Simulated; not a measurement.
# Br2H8Mo, LDA with spin-orbit coupling: a self-consistent calculation at fixed positions

Program: an electronic-structure code (development build), plane waves with its own PAW datasets. The cell is a crystal's, with a point defect. It was generated, and needn't be a real material.

## Input

Lengths are in Å, energies in eV and positions fractional. Keys for the starting density, mixing and convergence are left out.

```yaml
crystal:
  lattice:
    - [-0.008881, 4.965248, -0.046592]
    - [4.762275, -2.49129, 0.03301]
    - [-0.185421, 2.561177, -8.244228]
  atoms:
    - { symbol: Br, position: [0.927275, 0.754954, 0.753477] }
    - { symbol: Br, position: [0.078213, 0.242222, 0.246253] }
    - { symbol: H, position: [0.975734, 0.462677, 0.799888] }
    - { symbol: H, position: [0.318409, 0.044152, 0.703043] }
    - { symbol: H, position: [0.044892, 0.544222, 0.191623] }
    - { symbol: H, position: [0.702198, 0.963161, 0.299099] }
    - { symbol: H, position: [0.758023, 0.644137, 0.575752] }
    - { symbol: H, position: [0.693214, 0.860785, 0.920918] }
    - { symbol: H, position: [0.257842, 0.358065, 0.420581] }
    - { symbol: H, position: [0.335402, 0.146483, 0.0718] }
    - { symbol: Mo, position: [0.136875, 0.807383, 0.400811] }
kpoints:
  mp_grid: { grid: [4, 4, 3], shift: [0.0, 0.5, 0.5] }
magnetization:
  noncollinear: true
  spin_orbit: true
scf:
  occupations: { method: fermi_dirac }
hamiltonian:
  pseudopotentials: { kind: paw_fr }
  xc: lda
basis:
  ecutwfc: 420
```

## Result

- Free energy: -10339.9775 eV per cell, -939.9980 eV per atom (its zero depends on the PAW datasets)
- Energy extrapolated to zero smearing: -10339.8490 eV per cell
- Valence electrons: 36
- k-points at the start of the run: 24
- Spin: spinor wavefunctions, with every site's spin moment under 0.01 μB

Electrons near each atom are the smooth valence density's integral over a sphere (radii in Å: Br 1.40, H 0.66, Mo 1.40). The spheres may overlap, only waves up to 11 Å⁻¹ are summed, and the values aren't ionic charges.

| Atom | Electrons |
|---|---|
| Br 1 | 6.06 |
| Br 2 | 6.08 |
| H 3 | 0.49 |
| H 4 | 0.48 |
| H 5 | 0.56 |
| H 6 | 0.54 |
| H 7 | 0.60 |
| H 8 | 0.51 |
| H 9 | 0.49 |
| H 10 | 0.49 |
| Mo 11 | 12.20 |

Long-wave Fourier components of the smooth valence density, as its integral over the cell times exp(-iG·r), in electrons:

| h k l | d, Å | Re | Im |
|---|---|---|---|
| 0 0 1 | 8.220 | -10.0 | -7.44 |
| 0 1 0 | 4.756 | 4.05 | 10.1 |
| 1 -1 1 | 4.287 | 6.54 | 9.87 |
| 1 0 1 | 4.252 | -13.7 | 2.29 |
| 1 0 0 | 4.240 | 14.4 | -7.67 |
| 1 -1 0 | 4.227 | -0.53 | -8.97 |
| 0 1 -1 | 4.160 | 1.22 | -5.53 |
| 0 0 2 | 4.110 | -5.67 | 9.27 |
| 0 1 1 | 4.075 | -5.06 | -9.50 |
| 1 -1 2 | 3.482 | 2.52 | -6.35 |
| 1 0 2 | 3.438 | 0.13 | 3.45 |
| 1 0 -1 | 3.419 | 2.82 | 8.39 |
| 1 -1 -1 | 3.388 | 0.12 | 3.86 |
| 0 1 -2 | 3.147 | 7.95 | -0.45 |

A later search on this cell and these settings reached a lower state, so the state above isn't the ground state.
